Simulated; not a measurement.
# Pb2Te6Rb2, r2SCAN: a self-consistent calculation at fixed positions

Program: an electronic-structure code (development build), plane waves with its own PAW datasets. The cell is a known structure type with other elements put in, then strained and with its atoms displaced. It was generated, and needn't be a real material.

## Input

Lengths are in Å, energies in eV and positions fractional. Keys for the starting density, mixing and convergence are left out.

```yaml
crystal:
  lattice:
    - [8.941803, 0.050927, 0.158879]
    - [0.044252, 7.642349, -0.048315]
    - [-1.715887, -0.049145, 5.941923]
  atoms:
    - { symbol: Pb, position: [0.111645, 0.226876, 0.066763] }
    - { symbol: Pb, position: [0.881117, 0.75161, 0.902061] }
    - { symbol: Te, position: [0.131026, 0.244076, 0.681559] }
    - { symbol: Te, position: [0.853184, 0.750282, 0.313178] }
    - { symbol: Te, position: [0.306009, 0.995719, 0.219026] }
    - { symbol: Te, position: [0.673626, 0.515085, 0.81937] }
    - { symbol: Te, position: [0.711245, 0.989373, 0.842771] }
    - { symbol: Te, position: [0.352035, 0.509945, 0.206183] }
    - { symbol: Rb, position: [0.681609, 0.225574, 0.349294] }
    - { symbol: Rb, position: [0.337838, 0.704929, 0.688683] }
kpoints:
  mp_grid: { grid: [2, 3, 3], shift: [0.5, 0.5, 0.5] }
magnetization:
  spin_polarized: false
scf:
  occupations: { method: fermi_dirac }
  lower_state_search: "off"
hamiltonian:
  pseudopotentials: { kind: paw }
  xc: r2scan
basis:
  ecutwfc: 500
```

## Result

- Free energy: -72363.0344 eV per cell, -7236.3034 eV per atom (its zero depends on the PAW datasets)
- Energy extrapolated to zero smearing: -72362.8283 eV per cell
- Valence electrons: 142
- k-points at the start of the run: 9
- Spin: not polarised

Electrons near each atom are the smooth valence density's integral over a sphere (radii in Å: Pb 1.40, Te 1.40, Rb 1.40). The spheres may overlap, only waves up to 11 Å⁻¹ are summed, and the values aren't ionic charges.

| Atom | Electrons |
|---|---|
| Pb 1 | 12.29 |
| Pb 2 | 12.48 |
| Te 3 | 14.20 |
| Te 4 | 14.06 |
| Te 5 | 14.17 |
| Te 6 | 14.16 |
| Te 7 | 14.34 |
| Te 8 | 14.01 |
| Rb 9 | 7.46 |
| Rb 10 | 7.49 |

Long-wave Fourier components of the smooth valence density, as its integral over the cell times exp(-iG·r), in electrons:

| h k l | d, Å | Re | Im |
|---|---|---|---|
| 1 0 0 | 8.635 | 6.19 | 3.53 |
| 0 1 0 | 7.641 | 1.52 | 3.56 |
| 0 0 1 | 5.971 | 21.9 | -0.12 |
| 1 1 0 | 5.744 | -16.2 | -2.81 |
| 1 -1 0 | 5.701 | 33.4 | 3.92 |
| 1 0 -1 | 5.646 | 25.8 | -0.05 |
| 0 1 -1 | 4.735 | 0.42 | 5.76 |
| 0 1 1 | 4.675 | 3.56 | -1.57 |
| 1 1 -1 | 4.579 | -16.4 | 1.78 |
| 1 -1 -1 | 4.504 | 27.2 | -1.79 |
| 1 0 1 | 4.404 | -18.1 | 9.21 |
| 2 0 0 | 4.317 | -38.4 | 4.32 |
| 2 0 -1 | 4.032 | -39.0 | -1.98 |
| 1 -1 1 | 3.825 | -2.28 | 4.88 |

This state isn't known to be the ground state.
